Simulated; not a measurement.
# Cr2I4, HSE06: a self-consistent calculation at fixed positions

Program: an electronic-structure code (development build), plane waves with its own PAW datasets. The cell is a known structure type with other elements put in, at an estimated volume. It was generated, and needn't be a real material.

## Input

Lengths are in Å, energies in eV and positions fractional. Keys for the starting density, mixing and convergence are left out.

```yaml
crystal:
  lattice:
    - [4.02892833, 0.0, 0.0]
    - [-2.01446416, 3.48915568, 0.0]
    - [0.0, 0.0, 12.98949175]
  atoms:
    - { symbol: Cr, position: [0.33333, 0.66667, 0.0], spin: 3.0 }
    - { symbol: Cr, position: [0.66666, 0.33333, 0.5], spin: 3.0 }
    - { symbol: I, position: [0.33333, 0.66667, 0.375], spin: 0.0 }
    - { symbol: I, position: [0.66666, 0.33333, 0.875], spin: 0.0 }
    - { symbol: I, position: [0.0, 0.0, 0.625], spin: 0.0 }
    - { symbol: I, position: [0.0, 0.0, 0.125], spin: 0.0 }
kpoints:
  mp_grid: { grid: [5, 5, 2], shift: [0, 0, 0] }
magnetization:
  spin_polarized: true
scf:
  occupations: { method: gaussian, width: 0.0668 }
hamiltonian:
  pseudopotentials: { kind: paw }
  xc: hse06
basis:
  ecutwfc: 420
```

## Result

- Free energy: -36827.5419 eV per cell, -6137.9237 eV per atom (its zero depends on the PAW datasets)
- Energy extrapolated to zero smearing: -36827.5419 eV per cell
- Valence electrons: 96
- k-points at the start of the run: 10
- Spin: collinear
- Total spin moment of the cell: about 8.0 μB

Electrons near each atom are the smooth valence density's integral over a sphere (radii in Å: Cr 1.40, I 1.40). The spheres may overlap, only waves up to 11 Å⁻¹ are summed, and the values aren't ionic charges. The spin moments are the program's own, from other spheres that don't overlap.

| Atom | Electrons | Spin moment, μB |
|---|---|---|
| Cr 1 | 12.90 | 3.73 |
| Cr 2 | 12.90 | 3.73 |
| I 3 | 15.17 | -0.02 |
| I 4 | 15.17 | -0.02 |
| I 5 | 15.18 | -0.02 |
| I 6 | 15.18 | -0.02 |

Long-wave Fourier components of the smooth valence density, as its integral over the cell times exp(-iG·r), in electrons:

| h k l | d, Å | Re | Im |
|---|---|---|---|
| 0 0 2 | 6.495 | 25.1 | 0.00 |
| 1 0 0 | 3.489 | 1.21 | 0.00 |
| 1 -1 0 | 3.489 | 1.22 | 0.00 |
| 0 1 0 | 3.489 | 1.21 | 0.00 |
| 1 0 1 | 3.370 | -13.6 | -3.69 |
| 1 0 -1 | 3.370 | 13.6 | -3.69 |
| 1 -1 1 | 3.370 | 13.6 | 3.72 |
| 1 -1 -1 | 3.370 | -13.6 | 3.72 |
| 0 1 1 | 3.370 | 13.6 | 3.69 |
| 0 1 -1 | 3.370 | -13.6 | 3.69 |
| 0 0 4 | 3.247 | -23.5 | 0.00 |
| 1 0 2 | 3.074 | -9.44 | -31.0 |
| 1 0 -2 | 3.074 | -9.44 | 31.0 |
| 1 -1 2 | 3.074 | -9.51 | -31.1 |

This state isn't known to be the ground state.
